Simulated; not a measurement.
# K2H2Te4, PBE: a self-consistent calculation at fixed positions

Program: an electronic-structure code (development build), plane waves with its own PAW datasets. The cell is a known structure type with other elements put in, at an estimated volume. It was generated, and needn't be a real material.

## Input

Lengths are in Å, energies in eV and positions fractional. Keys for the starting density, mixing and convergence are left out.

```yaml
crystal:
  lattice:
    - [-3.348974, 3.348974, 4.022312]
    - [3.348974, -3.348974, 4.022312]
    - [3.348974, 3.348974, -4.022312]
  atoms:
    - { symbol: K, position: [0.25, 0.25, 0.0] }
    - { symbol: K, position: [0.75, 0.75, 0.0] }
    - { symbol: H, position: [0.5, 0.0, 0.5] }
    - { symbol: H, position: [0.0, 0.5, 0.5] }
    - { symbol: Te, position: [0.6408, 0.1408, 0.7816] }
    - { symbol: Te, position: [0.1408, 0.3592, 0.5] }
    - { symbol: Te, position: [0.3592, 0.8592, 0.2184] }
    - { symbol: Te, position: [0.8592, 0.6408, 0.5] }
kpoints:
  mp_grid: { grid: [4, 4, 4], shift: [0.5, 0.5, 0.5] }
magnetization:
  spin_polarized: false
scf:
  occupations: { method: fermi_dirac, width: 0.0109 }
  lower_state_search: "off"
hamiltonian:
  pseudopotentials: { kind: paw }
  xc: pbe
basis:
  ecutwfc: 420
```

## Result

- Free energy: -31015.2204 eV per cell, -3876.9026 eV per atom (its zero depends on the PAW datasets)
- Energy extrapolated to zero smearing: -31015.2194 eV per cell
- Valence electrons: 84
- k-points at the start of the run: 11
- Spin: not polarised

Electrons near each atom are the smooth valence density's integral over a sphere (radii in Å: K 1.40, H 0.66, Te 1.40). The spheres may overlap, only waves up to 11 Å⁻¹ are summed, and the values aren't ionic charges.

| Atom | Electrons |
|---|---|
| K 1 | 7.96 |
| K 2 | 7.96 |
| H 3 | 1.27 |
| H 4 | 1.27 |
| Te 5 | 14.61 |
| Te 6 | 14.61 |
| Te 7 | 14.61 |
| Te 8 | 14.61 |

Long-wave Fourier components of the smooth valence density, as its integral over the cell times exp(-iG·r), in electrons:

| h k l | d, Å | Re | Im |
|---|---|---|---|
| 0 0 1 | 4.736 | -8.04 | 0.00 |
| 1 -1 0 | 4.736 | -8.04 | 0.00 |
| 1 1 -1 | 4.022 | 35.0 | 0.00 |
| 1 -1 1 | 3.349 | 4.33 | 0.00 |
| 1 -1 -1 | 3.349 | 4.33 | 0.00 |
| 0 2 -1 | 3.066 | -26.8 | 0.00 |
| 1 1 0 | 3.066 | -26.8 | 0.00 |
| 1 1 -2 | 3.066 | -26.8 | 0.00 |
| 2 0 -1 | 3.066 | -26.8 | 0.00 |
| 0 1 1 | 2.807 | 27.1 | 0.00 |
| 0 1 -2 | 2.807 | -27.1 | 0.00 |
| 1 0 1 | 2.807 | -27.1 | 0.00 |
| 1 0 -2 | 2.807 | 27.1 | 0.00 |
| 1 -2 0 | 2.807 | -27.1 | 0.00 |

This state isn't known to be the ground state.
